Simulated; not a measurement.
# ISnNi2S4, r2SCAN: a self-consistent calculation at fixed positions

Program: an electronic-structure code (development build), plane waves with its own PAW datasets. The cell is a known structure type with other elements put in, at an estimated volume. It was generated, and needn't be a real material.

## Input

Lengths are in Å, energies in eV and positions fractional. Keys for the starting density, mixing and convergence are left out.

```yaml
crystal:
  lattice:
    - [0.0, 5.69500015, 0.0]
    - [5.69500015, 0.0, 0.0]
    - [2.84750007, 2.84750007, -5.54210756]
  atoms:
    - { symbol: I, position: [0.0, 0.0, 0.0] }
    - { symbol: Sn, position: [0.5, 0.5, 0.0] }
    - { symbol: Ni, position: [0.25, 0.75, 0.5] }
    - { symbol: Ni, position: [0.75, 0.25, 0.5] }
    - { symbol: S, position: [0.60342, 0.60342, 0.27356] }
    - { symbol: S, position: [0.39658, 0.87698, 0.72644] }
    - { symbol: S, position: [0.12302, 0.12302, 0.27356] }
    - { symbol: S, position: [0.87698, 0.39658, 0.72644] }
kpoints:
  mp_grid: { grid: [4, 4, 3], shift: [0.0, 0.0, 0.5] }
magnetization:
  spin_polarized: true
scf:
  occupations: { method: fermi_dirac }
hamiltonian:
  pseudopotentials: { kind: paw }
  xc: r2scan
total_charge: 2
basis:
  ecutwfc: 500
```

## Result

- Free energy: -28894.3966 eV per cell, -3611.7996 eV per atom (its zero depends on the PAW datasets)
- Energy extrapolated to zero smearing: -28894.3176 eV per cell
- Valence electrons: 89
- k-points at the start of the run: 26 (the crystal's symmetry wasn't imposed)
- Spin: collinear
- Total spin moment of the cell: about 1.8 μB

Electrons near each atom are the smooth valence density's integral over a sphere (radii in Å: I 1.40, Sn 1.40, Ni 1.38, S 1.32). The spheres may overlap, only waves up to 11 Å⁻¹ are summed, and the values aren't ionic charges. The spin moments are the program's own, from other spheres that don't overlap.

| Atom | Electrons | Spin moment, μB |
|---|---|---|
| I 1 | 14.83 | -0.28 |
| Sn 2 | 12.13 | -0.01 |
| Ni 3 | 17.19 | 1.21 |
| Ni 4 | 17.19 | 1.22 |
| S 5 | 5.26 | -0.02 |
| S 6 | 5.26 | -0.01 |
| S 7 | 5.26 | -0.02 |
| S 8 | 5.26 | -0.02 |

Long-wave Fourier components of the smooth valence density, as its integral over the cell times exp(-iG·r), in electrons:

| h k l | d, Å | Re | Im |
|---|---|---|---|
| 0 0 1 | 5.542 | -9.89 | 0.00 |
| 0 1 0 | 5.066 | 1.88 | 0.00 |
| 1 0 0 | 5.066 | 1.83 | 0.00 |
| 0 1 1 | 5.066 | 1.88 | 0.00 |
| 1 0 1 | 5.066 | 1.83 | 0.00 |
| 1 1 1 | 4.027 | -8.09 | 0.00 |
| 1 -1 0 | 4.027 | -8.09 | 0.00 |
| 1 1 0 | 3.258 | 47.2 | -11.6 |
| 1 -1 1 | 3.258 | 47.2 | -11.6 |
| 1 -1 -1 | 3.258 | 47.2 | 11.6 |
| 1 1 2 | 3.258 | 47.2 | 11.6 |
| 0 1 -1 | 3.100 | 2.49 | 0.00 |
| 1 0 -1 | 3.100 | 2.60 | 0.00 |
| 0 1 2 | 3.100 | 2.49 | 0.00 |

This state isn't known to be the ground state.
